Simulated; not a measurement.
# LaAg, PBE: a self-consistent calculation at fixed positions

Program: an electronic-structure code (development build), plane waves with its own PAW datasets. The cell matches entry 9008798 of the Crystallography Open Database, at 1.048 times its volume per atom.

## Input

Lengths are in Å, energies in eV and positions fractional. Keys for the starting density, mixing and convergence are left out.

```yaml
crystal:
  lattice:
    - [3.81867, 0.0, 0.0]
    - [0.0, 3.81867, 0.0]
    - [0.0, 0.0, 3.81867]
  atoms:
    - { symbol: La, position: [0.5, 0.5, 0.5] }
    - { symbol: Ag, position: [0.0, 0.0, 0.0] }
kpoints:
  mp_grid: { grid: [5, 5, 5], shift: [0.5, 0.5, 0.5] }
magnetization:
  spin_polarized: false
scf:
  occupations: { method: fermi_dirac }
  lower_state_search: "off"
hamiltonian:
  pseudopotentials: { kind: paw }
  xc: pbe
basis:
  ecutwfc: 420
```

## Result

- Free energy: -13841.2108 eV per cell, -6920.6054 eV per atom (its zero depends on the PAW datasets)
- Energy extrapolated to zero smearing: -13841.1724 eV per cell
- Valence electrons: 30
- k-points at the start of the run: 10
- Spin: not polarised

Electrons near each atom are the smooth valence density's integral over a sphere (radii in Å: La 1.40, Ag 1.40). The spheres may overlap, only waves up to 11 Å⁻¹ are summed, and the values aren't ionic charges.

| Atom | Electrons |
|---|---|
| La 1 | 8.18 |
| Ag 2 | 18.08 |

Long-wave Fourier components of the smooth valence density, as its integral over the cell times exp(-iG·r), in electrons:

| h k l | d, Å | Re | Im |
|---|---|---|---|
| 0 0 1 | 3.819 | 9.07 | 0.00 |
| 0 1 0 | 3.819 | 9.07 | 0.00 |
| 1 0 0 | 3.819 | 9.07 | 0.00 |
| 0 1 1 | 2.700 | 14.8 | 0.00 |
| 0 1 -1 | 2.700 | 14.8 | 0.00 |
| 1 0 1 | 2.700 | 14.8 | 0.00 |
| 1 0 -1 | 2.700 | 14.8 | 0.00 |
| 1 1 0 | 2.700 | 14.8 | 0.00 |
| 1 -1 0 | 2.700 | 14.8 | 0.00 |
| 1 1 1 | 2.205 | 7.29 | 0.00 |
| 1 1 -1 | 2.205 | 7.29 | 0.00 |
| 1 -1 1 | 2.205 | 7.29 | 0.00 |
| 1 -1 -1 | 2.205 | 7.29 | 0.00 |
| 0 0 2 | 1.909 | 8.92 | 0.00 |

This state isn't known to be the ground state.
